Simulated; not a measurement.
# CuO2Ca2Br2, PBE: a self-consistent calculation at fixed positions

Program: an electronic-structure code (development build), plane waves with its own PAW datasets. The cell is strained, with displaced atoms. It was generated, and needn't be a real material.

## Input

Lengths are in Å, energies in eV and positions fractional. Keys for the starting density, mixing and convergence are left out.

```yaml
crystal:
  lattice:
    - [-0.041496, 3.793889, 0.089839]
    - [3.84869, -0.041496, 0.061223]
    - [1.767215, 1.67607, -8.330653]
  atoms:
    - { symbol: Cu, position: [0.014338, 0.003825, 0.993176] }
    - { symbol: O, position: [0.51322, 0.989006, 0.99689] }
    - { symbol: O, position: [0.001755, 0.487864, 0.995421] }
    - { symbol: Ca, position: [0.391565, 0.396431, 0.174321] }
    - { symbol: Ca, position: [0.568166, 0.54708, 0.824393] }
    - { symbol: Br, position: [0.179112, 0.153562, 0.657113] }
    - { symbol: Br, position: [0.837841, 0.853708, 0.336688] }
kpoints:
  mp_grid: { grid: [5, 5, 2], shift: [0.0, 0.5, 0.5] }
magnetization:
  spin_polarized: false
scf:
  occupations: { method: fermi_dirac }
  lower_state_search: "off"
hamiltonian:
  pseudopotentials: { kind: paw }
  xc: pbe
basis:
  ecutwfc: 420
```

## Result

- Free energy: -16968.0544 eV per cell, -2424.0078 eV per atom (its zero depends on the PAW datasets)
- Energy extrapolated to zero smearing: -16968.0392 eV per cell
- Valence electrons: 65
- k-points at the start of the run: 25
- Spin: not polarised

Electrons near each atom are the smooth valence density's integral over a sphere (radii in Å: Cu 1.40, O 0.95, Ca 1.40, Br 1.40). The spheres may overlap, only waves up to 11 Å⁻¹ are summed, and the values aren't ionic charges.

| Atom | Electrons |
|---|---|
| Cu 1 | 19.48 |
| O 2 | 5.73 |
| O 3 | 5.73 |
| Ca 4 | 8.57 |
| Ca 5 | 8.61 |
| Br 6 | 6.15 |
| Br 7 | 6.15 |

Long-wave Fourier components of the smooth valence density, as its integral over the cell times exp(-iG·r), in electrons:

| h k l | d, Å | Re | Im |
|---|---|---|---|
| 0 0 1 | 8.396 | 31.3 | 0.97 |
| 0 0 2 | 4.198 | 14.6 | 1.68 |
| 0 1 0 | 3.776 | 8.93 | -2.64 |
| 1 0 0 | 3.736 | 8.39 | -2.69 |
| 0 1 1 | 3.723 | 8.19 | -1.75 |
| 1 0 1 | 3.659 | 8.40 | -1.94 |
| 0 1 -1 | 3.220 | 8.26 | -0.70 |
| 1 0 -1 | 3.211 | 9.17 | -1.08 |
| 0 1 2 | 3.122 | 10.3 | 1.02 |
| 1 0 2 | 3.071 | 9.33 | 0.55 |
| 0 0 3 | 2.799 | 16.8 | 2.58 |
| 1 -1 0 | 2.731 | 20.4 | -0.57 |
| 1 1 1 | 2.669 | 19.4 | 1.41 |
| 1 -1 -1 | 2.606 | 6.51 | -0.38 |

This state isn't known to be the ground state.
